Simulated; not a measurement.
# S8CuFeCr4, a composed functional: a self-consistent calculation at fixed positions

Program: an electronic-structure code (development build), plane waves with its own PAW datasets. The cell matches entry 1521718 of the Crystallography Open Database, at 0.995 times its volume per atom.

## Input

Lengths are in Å, energies in eV and positions fractional. Keys for the starting density, mixing and convergence are left out.

```yaml
crystal:
  lattice:
    - [0.0, 4.945547, 4.945547]
    - [4.945547, 0.0, 4.945547]
    - [4.945547, 4.945547, 0.0]
  atoms:
    - { symbol: S, position: [0.6148, 0.6148, 0.6148] }
    - { symbol: S, position: [0.1556, 0.6148, 0.6148] }
    - { symbol: S, position: [0.6148, 0.6148, 0.1556] }
    - { symbol: S, position: [0.6148, 0.1556, 0.6148] }
    - { symbol: S, position: [0.1317, 0.1317, 0.1317] }
    - { symbol: S, position: [0.6049, 0.1317, 0.1317] }
    - { symbol: S, position: [0.1317, 0.1317, 0.6049] }
    - { symbol: S, position: [0.1317, 0.6049, 0.1317] }
    - { symbol: Cu, position: [0.75, 0.75, 0.75] }
    - { symbol: Fe, position: [0.0, 0.0, 0.0] }
    - { symbol: Cr, position: [0.3749, 0.3749, 0.3749] }
    - { symbol: Cr, position: [0.8753, 0.3749, 0.3749] }
    - { symbol: Cr, position: [0.3749, 0.3749, 0.8753] }
    - { symbol: Cr, position: [0.3749, 0.8753, 0.3749] }
kpoints:
  mp_grid: { grid: [3, 3, 3], shift: [0.0, 0.0, 0.0] }
magnetization:
  spin_polarized: false
scf:
  occupations: { method: fermi_dirac }
  lower_state_search: "off"
hamiltonian:
  pseudopotentials: { kind: paw }
  xc: { exchange: { pbe: 0.34, slater: 0.66 }, correlation: lyp }
basis:
  ecutwfc: 420
```

## Result

- Free energy: -31254.1448 eV per cell, -2232.4389 eV per atom (its zero depends on the PAW datasets)
- Energy extrapolated to zero smearing: -31253.7803 eV per cell
- Valence electrons: 139
- k-points at the start of the run: 4
- Spin: not polarised

Electrons near each atom are the smooth valence density's integral over a sphere (radii in Å: S 1.32, Cu 1.40, Fe 1.40, Cr 1.40). The spheres may overlap, only waves up to 11 Å⁻¹ are summed, and the values aren't ionic charges.

| Atom | Electrons |
|---|---|
| S 1 | 5.40 |
| S 2 | 5.40 |
| S 3 | 5.40 |
| S 4 | 5.40 |
| S 5 | 5.42 |
| S 6 | 5.42 |
| S 7 | 5.42 |
| S 8 | 5.42 |
| Cu 9 | 18.70 |
| Fe 10 | 15.88 |
| Cr 11 | 13.55 |
| Cr 12 | 13.55 |
| Cr 13 | 13.55 |
| Cr 14 | 13.55 |

Long-wave Fourier components of the smooth valence density, as its integral over the cell times exp(-iG·r), in electrons:

| h k l | d, Å | Re | Im |
|---|---|---|---|
| 0 0 1 | 5.711 | -5.12 | -2.02 |
| 0 1 0 | 5.711 | -5.12 | -2.02 |
| 1 0 0 | 5.711 | -5.12 | -2.02 |
| 1 1 1 | 5.711 | -5.12 | 2.02 |
| 0 1 1 | 4.946 | -2.36 | 0.00 |
| 1 0 1 | 4.946 | -2.36 | 0.00 |
| 1 1 0 | 4.946 | -2.36 | 0.00 |
| 0 1 -1 | 3.497 | 28.0 | 0.00 |
| 1 0 -1 | 3.497 | 28.0 | 0.00 |
| 1 1 2 | 3.497 | 28.0 | 0.00 |
| 1 2 1 | 3.497 | 28.0 | 0.00 |
| 1 -1 0 | 3.497 | 28.0 | 0.00 |
| 2 1 1 | 3.497 | 28.0 | 0.00 |
| 0 1 2 | 2.982 | 24.1 | -27.3 |

This state isn't known to be the ground state.
